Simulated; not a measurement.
# LaB6, PBE: a self-consistent calculation at fixed positions

Program: an electronic-structure code (development build), plane waves with its own PAW datasets. The cell matches entry 2104736 of the Crystallography Open Database, at 0.971 times its volume per atom.

## Input

Lengths are in Å, energies in eV and positions fractional. Keys for the starting density, mixing and convergence are left out.

```yaml
crystal:
  lattice:
    - [4.116644, 0.0, 0.0]
    - [0.0, 4.116644, 0.0]
    - [0.0, 0.0, 4.116644]
  atoms:
    - { symbol: La, position: [0.0, 0.0, 0.0] }
    - { symbol: B, position: [0.19853, 0.5, 0.5] }
    - { symbol: B, position: [0.5, 0.19853, 0.5] }
    - { symbol: B, position: [0.80147, 0.5, 0.5] }
    - { symbol: B, position: [0.5, 0.80147, 0.5] }
    - { symbol: B, position: [0.5, 0.5, 0.19853] }
    - { symbol: B, position: [0.5, 0.5, 0.80147] }
kpoints:
  mp_grid: { grid: [5, 5, 5], shift: [0.5, 0.5, 0.5] }
magnetization:
  spin_polarized: false
scf:
  occupations: { method: fermi_dirac, width: 0.0235 }
  lower_state_search: "off"
hamiltonian:
  pseudopotentials: { kind: paw }
  xc: pbe
basis:
  ecutwfc: 420
```

## Result

- Free energy: -7189.4260 eV per cell, -1027.0609 eV per atom (its zero depends on the PAW datasets)
- Energy extrapolated to zero smearing: -7189.4243 eV per cell
- Valence electrons: 29
- k-points at the start of the run: 10
- Spin: not polarised

Electrons near each atom are the smooth valence density's integral over a sphere (radii in Å: La 1.40, B 1.15). The spheres may overlap, only waves up to 11 Å⁻¹ are summed, and the values aren't ionic charges.

| Atom | Electrons |
|---|---|
| La 1 | 8.23 |
| B 2 | 3.64 |
| B 3 | 3.64 |
| B 4 | 3.64 |
| B 5 | 3.64 |
| B 6 | 3.64 |
| B 7 | 3.64 |

Long-wave Fourier components of the smooth valence density, as its integral over the cell times exp(-iG·r), in electrons:

| h k l | d, Å | Re | Im |
|---|---|---|---|
| 0 0 1 | 4.117 | -0.69 | 0.00 |
| 0 1 0 | 4.117 | -0.69 | 0.00 |
| 1 0 0 | 4.117 | -0.69 | 0.00 |
| 0 1 1 | 2.911 | 4.74 | 0.00 |
| 0 1 -1 | 2.911 | 4.74 | 0.00 |
| 1 0 1 | 2.911 | 4.74 | 0.00 |
| 1 0 -1 | 2.911 | 4.74 | 0.00 |
| 1 1 0 | 2.911 | 4.74 | 0.00 |
| 1 -1 0 | 2.911 | 4.74 | 0.00 |
| 1 1 1 | 2.377 | 4.30 | 0.00 |
| 1 1 -1 | 2.377 | 4.30 | 0.00 |
| 1 -1 1 | 2.377 | 4.30 | 0.00 |
| 1 -1 -1 | 2.377 | 4.30 | 0.00 |
| 0 0 2 | 2.058 | 3.07 | 0.00 |

This state isn't known to be the ground state.
